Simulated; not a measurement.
# Rb2SnI6, LDA with spin-orbit coupling: a self-consistent calculation at fixed positions

Program: an electronic-structure code (development build), plane waves with its own PAW datasets. The cell is a crystal's, with a point defect. It was generated, and needn't be a real material.

## Input

Lengths are in Å, energies in eV and positions fractional. Keys for the starting density, mixing and convergence are left out.

```yaml
crystal:
  lattice:
    - [0.081173, 5.816713, 5.537162]
    - [6.100605, -0.292057, 5.910392]
    - [5.885391, 5.974729, -0.076843]
  atoms:
    - { symbol: Rb, position: [0.951517, 0.007434, 0.035298] }
    - { symbol: Sn, position: [0.22544, 0.24618, 0.254693] }
    - { symbol: Rb, position: [0.726632, 0.712477, 0.773063] }
    - { symbol: I, position: [0.732106, 0.268396, 0.25013] }
    - { symbol: I, position: [0.244961, 0.747539, 0.237972] }
    - { symbol: I, position: [0.312312, 0.723438, 0.785146] }
    - { symbol: I, position: [0.822777, 0.240593, 0.702615] }
    - { symbol: I, position: [0.241674, 0.237291, 0.773489] }
    - { symbol: I, position: [0.731894, 0.757103, 0.307983] }
kpoints:
  mp_grid: { grid: [3, 3, 3], shift: [0.0, 0.0, 0.5] }
magnetization:
  noncollinear: true
  spin_orbit: true
scf:
  occupations: { method: fermi_dirac, width: 0.0103 }
hamiltonian:
  pseudopotentials: { kind: paw_fr }
  xc: lda
basis:
  ecutwfc: 420
```

## Result

- Free energy: -56377.8571 eV per cell, -6264.2063 eV per atom (its zero depends on the PAW datasets)
- Energy extrapolated to zero smearing: -56377.8550 eV per cell
- Valence electrons: 134
- k-points at the start of the run: 14
- Spin: spinor wavefunctions, with every site's spin moment under 0.01 μB

Electrons near each atom are the smooth valence density's integral over a sphere (radii in Å: Rb 1.40, Sn 1.40, I 1.40). The spheres may overlap, only waves up to 11 Å⁻¹ are summed, and the values aren't ionic charges.

| Atom | Electrons |
|---|---|
| Rb 1 | 7.74 |
| Sn 2 | 11.75 |
| Rb 3 | 7.43 |
| I 4 | 15.06 |
| I 5 | 15.03 |
| I 6 | 15.02 |
| I 7 | 15.05 |
| I 8 | 15.01 |
| I 9 | 15.06 |

Long-wave Fourier components of the smooth valence density, as the integral over the cell of the density times exp(-iG·r), in electrons:

| h k l | d, Å | Re | Im |
|---|---|---|---|
| 0 1 0 | 7.171 | 4.35 | -5.30 |
| 0 0 1 | 6.830 | 4.81 | -6.51 |
| 1 1 1 | 6.717 | 21.4 | 2.79 |
| 1 0 0 | 6.584 | 6.56 | -2.91 |
| 1 0 1 | 6.027 | 15.1 | -12.0 |
| 0 1 1 | 5.946 | 15.6 | -0.33 |
| 1 1 0 | 5.745 | 16.9 | -14.0 |
| 0 1 -1 | 4.324 | -4.16 | 4.06 |
| 1 -1 0 | 4.275 | -0.63 | 14.6 |
| 1 2 1 | 4.237 | -3.47 | 14.1 |
| 1 1 2 | 4.192 | -3.85 | -6.30 |
| 1 0 -1 | 4.033 | -6.73 | -10.5 |
| 2 1 1 | 4.010 | -7.06 | 5.54 |
| 1 -1 1 | 3.733 | -7.69 | -0.10 |

This state isn't known to be the ground state.
